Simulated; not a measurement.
# CmO2, r2SCAN +U: a self-consistent calculation at fixed positions

Program: an electronic-structure code (development build), plane waves with its own PAW datasets. The cell is a known structure type with other elements put in, at an estimated volume. It was generated, and needn't be a real material.

## Input

Lengths are in Å, energies in eV and positions fractional. Keys for the starting density, mixing and convergence are left out.

```yaml
crystal:
  lattice:
    - [0.0, 2.67168716, 2.67168716]
    - [2.67168716, 0.0, 2.67168716]
    - [2.67168716, 2.67168716, 0.0]
  atoms:
    - { symbol: Cm, position: [0.0, 0.0, 0.0], spin: 6.0 }
    - { symbol: O, position: [0.25, 0.25, 0.25] }
    - { symbol: O, position: [0.75, 0.75, 0.75] }
kpoints:
  mp_grid: { grid: [6, 6, 6], shift: [0.0, 0.0, 0.0] }
magnetization:
  spin_polarized: true
scf:
  occupations: { method: fermi_dirac, width: 0.0176 }
hamiltonian:
  pseudopotentials: { kind: paw }
  xc: r2scan
  hubbard:
    projectors: all-electron-ortho-atomic
    sites: [{ species: Cm, l: f, u_eff: 3.59 }]
basis:
  ecutwfc: 500
```

## Result

- Free energy: -17339.4266 eV per cell, -5779.8089 eV per atom (its zero depends on the PAW datasets)
- Energy extrapolated to zero smearing: -17339.4261 eV per cell
- Valence electrons: 30
- k-points at the start of the run: 16
- Spin: collinear
- Total spin moment of the cell: about 6.0 μB

Electrons near each atom are the smooth valence density's integral over a sphere (radii in Å: Cm 1.40, O 0.95). The spheres may overlap, only waves up to 11 Å⁻¹ are summed, and the values aren't ionic charges. The spin moments are the program's own, from other spheres that don't overlap.

| Atom | Electrons | Spin moment, μB |
|---|---|---|
| Cm 1 | 15.50 | 6.09 |
| O 2 | 5.74 | -0.30 |
| O 3 | 5.74 | -0.30 |

Eigenvalues of the Hubbard occupation matrices (spin up; spin down):

- Cm 1 5f: 0.76 0.98 0.98 0.98 1.00 1.00 1.00; 0.02 0.02 0.02 0.03 0.03 0.03 0.07

Long-wave Fourier components of the smooth valence density, as its integral over the cell times exp(-iG·r), in electrons:

| h k l | d, Å | Re | Im |
|---|---|---|---|
| 0 0 1 | 3.085 | 9.84 | 0.00 |
| 0 1 0 | 3.085 | 9.84 | 0.00 |
| 1 0 0 | 3.085 | 9.84 | 0.00 |
| 1 1 1 | 3.085 | 9.84 | 0.00 |
| 0 1 -1 | 1.889 | 10.4 | 0.00 |
| 1 0 -1 | 1.889 | 10.4 | 0.00 |
| 1 1 2 | 1.889 | 10.4 | 0.00 |
| 1 2 1 | 1.889 | 10.4 | 0.00 |
| 1 -1 0 | 1.889 | 10.4 | 0.00 |
| 2 1 1 | 1.889 | 10.4 | 0.00 |
| 1 1 -1 | 1.611 | 3.31 | 0.00 |
| 1 2 0 | 1.611 | 3.31 | 0.00 |
| 2 1 0 | 1.611 | 3.31 | 0.00 |
| 2 2 1 | 1.611 | 3.31 | 0.00 |

This state isn't known to be the ground state. An open f shell has many self-consistent states, and a run often ends in a higher one.
